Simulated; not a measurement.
# CrOCl4, a composed functional: a self-consistent calculation at fixed positions

Program: an electronic-structure code (development build), plane waves with its own PAW datasets. The cell is a known structure type with other elements put in, then strained and with its atoms displaced. It was generated, and needn't be a real material.

## Input

Lengths are in Å, energies in eV and positions fractional. Keys for the starting density, mixing and convergence are left out.

```yaml
crystal:
  lattice:
    - [-0.041423, -0.053947, 3.929464]
    - [4.180446, -4.256347, 1.978024]
    - [4.195697, 4.230176, -2.06595]
  atoms:
    - { symbol: Cr, position: [0.996946, 0.997704, 0.994202], spin: 3.0 }
    - { symbol: O, position: [0.546507, 0.994786, 0.008273], spin: 0.0 }
    - { symbol: Cl, position: [0.338597, 0.8059, 0.323597], spin: 0.0 }
    - { symbol: Cl, position: [0.14243, 0.672241, 0.8018], spin: 0.0 }
    - { symbol: Cl, position: [0.826509, 0.194248, 0.678769], spin: 0.0 }
    - { symbol: Cl, position: [0.015677, 0.330177, 0.184164], spin: 0.0 }
kpoints:
  mp_grid: { grid: [5, 3, 3], shift: [0, 0, 0] }
magnetization:
  spin_polarized: true
scf:
  occupations: { method: methfessel_paxton, width: 0.0255 }
hamiltonian:
  pseudopotentials: { kind: paw }
  xc: { exchange: pbesol, correlation: pbesol, exx: { coeff: 0.219 } }
basis:
  ecutwfc: 420
```

## Result

- Free energy: -8182.7915 eV per cell, -1363.7986 eV per atom (its zero depends on the PAW datasets)
- Energy extrapolated to zero smearing: -8182.7915 eV per cell
- Valence electrons: 48
- k-points at the start of the run: 23
- Spin: collinear
- Total spin moment of the cell: about 0.0 μB

Electrons near each atom are the smooth valence density's integral over a sphere (radii in Å: Cr 1.40, O 0.95, Cl 1.28). The spheres may overlap, only waves up to 11 Å⁻¹ are summed, and the values aren't ionic charges. The spin moments are the program's own, from other spheres that don't overlap.

| Atom | Electrons | Spin moment, μB |
|---|---|---|
| Cr 1 | 13.90 | 1.76 |
| O 2 | 5.43 | -0.80 |
| Cl 3 | 6.09 | -0.24 |
| Cl 4 | 6.11 | -0.21 |
| Cl 5 | 6.09 | -0.28 |
| Cl 6 | 6.05 | -0.34 |

Long-wave Fourier components of the smooth valence density, as its integral over the cell times exp(-iG·r), in electrons:

| h k l | d, Å | Re | Im |
|---|---|---|---|
| 0 1 0 | 5.961 | 16.2 | 0.47 |
| 0 0 1 | 5.922 | 16.8 | 0.39 |
| 0 1 -1 | 4.215 | 12.5 | -0.20 |
| 0 1 1 | 4.187 | 12.9 | 0.02 |
| 1 1 -1 | 3.598 | 11.6 | -2.68 |
| 1 0 -1 | 3.585 | 12.1 | -2.73 |
| 1 1 0 | 3.527 | 11.6 | -1.83 |
| 1 0 0 | 3.523 | 12.0 | -1.97 |
| 0 2 0 | 2.981 | 4.33 | 0.59 |
| 0 0 2 | 2.961 | 4.05 | -0.15 |
| 1 1 -2 | 2.761 | 3.73 | 0.40 |
| 1 0 -2 | 2.752 | -3.97 | 5.58 |
| 1 2 -1 | 2.742 | -4.39 | 6.18 |
| 1 -1 -1 | 2.725 | 3.87 | 1.51 |

This state isn't known to be the ground state.
